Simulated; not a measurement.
# Se4V2Na2, PBE: a self-consistent calculation at fixed positions

Program: an electronic-structure code (development build), plane waves with its own PAW datasets. The cell is a known structure type with other elements put in, then strained and with its atoms displaced. It was generated, and needn't be a real material.

## Input

Lengths are in Å, energies in eV and positions fractional. Keys for the starting density, mixing and convergence are left out.

```yaml
crystal:
  lattice:
    - [1.695382, 2.939016, -0.000983]
    - [-1.69723, 2.940083, -0.001401]
    - [0.001804, -0.005938, 14.629205]
  atoms:
    - { symbol: Se, position: [0.332471, 0.320114, 0.132392] }
    - { symbol: Se, position: [0.678699, 0.665906, 0.655214] }
    - { symbol: Se, position: [0.296575, 0.338897, 0.353128] }
    - { symbol: Se, position: [0.715126, 0.674658, 0.856593] }
    - { symbol: V, position: [0.970594, 0.022299, 0.254706] }
    - { symbol: V, position: [0.008553, 0.043136, 0.749187] }
    - { symbol: Na, position: [0.956028, 0.964889, 0.005114] }
    - { symbol: Na, position: [0.046076, 0.993948, 0.505309] }
kpoints:
  mp_grid: { grid: [6, 6, 2], shift: [0.5, 0.0, 0.5] }
magnetization:
  spin_polarized: false
scf:
  occupations: { method: fermi_dirac }
  lower_state_search: "off"
hamiltonian:
  pseudopotentials: { kind: paw }
  xc: pbe
basis:
  ecutwfc: 420
```

## Result

- Free energy: -30679.8295 eV per cell, -3834.9787 eV per atom (its zero depends on the PAW datasets)
- Energy extrapolated to zero smearing: -30679.8135 eV per cell
- Valence electrons: 108
- k-points at the start of the run: 36
- Spin: not polarised

Electrons near each atom are the smooth valence density's integral over a sphere (radii in Å: Se 1.40, V 1.40, Na 1.40). The spheres may overlap, only waves up to 11 Å⁻¹ are summed, and the values aren't ionic charges.

| Atom | Electrons |
|---|---|
| Se 1 | 15.10 |
| Se 2 | 15.35 |
| Se 3 | 15.28 |
| Se 4 | 15.20 |
| V 5 | 12.27 |
| V 6 | 12.54 |
| Na 7 | 8.50 |
| Na 8 | 8.33 |

Long-wave Fourier components of the smooth valence density, as its integral over the cell times exp(-iG·r), in electrons:

| h k l | d, Å | Re | Im |
|---|---|---|---|
| 0 0 1 | 14.629 | 1.61 | 1.20 |
| 0 0 2 | 7.315 | -21.5 | -0.36 |
| 0 0 3 | 4.876 | 3.92 | -4.51 |
| 0 0 4 | 3.657 | -9.36 | -3.98 |
| 1 1 0 | 2.939 | 0.60 | 0.34 |
| 0 1 0 | 2.939 | 8.49 | -1.63 |
| 1 0 0 | 2.938 | 13.6 | 1.55 |
| 0 0 5 | 2.926 | -9.97 | -1.14 |
| 1 1 -1 | 2.882 | -31.0 | 8.13 |
| 0 1 -1 | 2.882 | 28.1 | 1.50 |
| 1 1 1 | 2.881 | 26.0 | 4.94 |
| 0 1 1 | 2.881 | -28.3 | 0.35 |
| 1 0 -1 | 2.880 | 28.1 | 3.72 |
| 1 0 1 | 2.880 | -29.7 | 5.50 |

This state isn't known to be the ground state.
